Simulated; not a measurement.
# Ga10Mn4, r2SCAN: a self-consistent calculation at fixed positions

Program: an electronic-structure code (development build), plane waves with its own PAW datasets. The cell is strained, with displaced atoms. It was generated, and needn't be a real material.

## Input

Lengths are in Å, energies in eV and positions fractional. Keys for the starting density, mixing and convergence are left out.

```yaml
crystal:
  lattice:
    - [8.938901, 0.016831, 0.01358]
    - [0.016831, 9.076663, -0.012712]
    - [0.004153, -0.003888, 2.737586]
  atoms:
    - { symbol: Ga, position: [0.517949, 0.001343, 0.009539] }
    - { symbol: Ga, position: [0.98536, 0.503603, 0.975045] }
    - { symbol: Ga, position: [0.194486, 0.066533, 0.942025] }
    - { symbol: Ga, position: [0.965264, 0.202864, 0.992871] }
    - { symbol: Ga, position: [0.813923, 0.925977, 0.970356] }
    - { symbol: Ga, position: [0.074062, 0.785821, 0.067553] }
    - { symbol: Ga, position: [0.679081, 0.426604, 0.995307] }
    - { symbol: Ga, position: [0.43655, 0.275746, 0.049072] }
    - { symbol: Ga, position: [0.291597, 0.548529, 0.022145] }
    - { symbol: Ga, position: [0.58572, 0.691658, 0.996392] }
    - { symbol: Mn, position: [0.665588, 0.162872, 0.482423] }
    - { symbol: Mn, position: [0.81822, 0.690257, 0.511831] }
    - { symbol: Mn, position: [0.299024, 0.815514, 0.491833] }
    - { symbol: Mn, position: [0.202161, 0.306724, 0.586641] }
kpoints:
  mp_grid: { grid: [2, 2, 7], shift: [0.5, 0.0, 0.5] }
magnetization:
  spin_polarized: false
scf:
  occupations: { method: fermi_dirac }
  lower_state_search: "off"
hamiltonian:
  pseudopotentials: { kind: paw }
  xc: r2scan
basis:
  ecutwfc: 500
```

## Result

- Free energy: -53514.5253 eV per cell, -3822.4661 eV per atom (its zero depends on the PAW datasets)
- Energy extrapolated to zero smearing: -53514.2624 eV per cell
- Valence electrons: 190
- k-points at the start of the run: 14
- Spin: not polarised

Electrons near each atom are the smooth valence density's integral over a sphere (radii in Å: Ga 1.40, Mn 1.40). The spheres may overlap, only waves up to 11 Å⁻¹ are summed, and the values aren't ionic charges.

| Atom | Electrons |
|---|---|
| Ga 1 | 12.25 |
| Ga 2 | 12.08 |
| Ga 3 | 12.23 |
| Ga 4 | 12.11 |
| Ga 5 | 12.12 |
| Ga 6 | 12.24 |
| Ga 7 | 12.09 |
| Ga 8 | 12.30 |
| Ga 9 | 12.00 |
| Ga 10 | 12.10 |
| Mn 11 | 14.56 |
| Mn 12 | 14.64 |
| Mn 13 | 14.45 |
| Mn 14 | 14.65 |

Long-wave Fourier components of the smooth valence density, as its integral over the cell times exp(-iG·r), in electrons:

| h k l | d, Å | Re | Im |
|---|---|---|---|
| 0 1 0 | 9.077 | 2.38 | -0.73 |
| 1 0 0 | 8.939 | 0.28 | -1.77 |
| 1 1 0 | 6.381 | -11.5 | 6.52 |
| 1 -1 0 | 6.357 | -0.25 | -6.09 |
| 0 2 0 | 4.538 | -19.4 | -5.08 |
| 2 0 0 | 4.469 | -16.9 | -9.84 |
| 1 2 0 | 4.053 | 10.6 | 6.00 |
| 1 -2 0 | 4.040 | -15.2 | 3.42 |
| 2 1 0 | 4.016 | -12.2 | -10.8 |
| 2 -1 0 | 4.004 | 14.5 | 3.69 |
| 2 2 0 | 3.190 | -8.74 | -5.55 |
| 2 -2 0 | 3.179 | 5.24 | 7.58 |
| 0 3 0 | 3.026 | -4.90 | -2.21 |
| 3 0 0 | 2.980 | 5.43 | 18.4 |

This state isn't known to be the ground state.
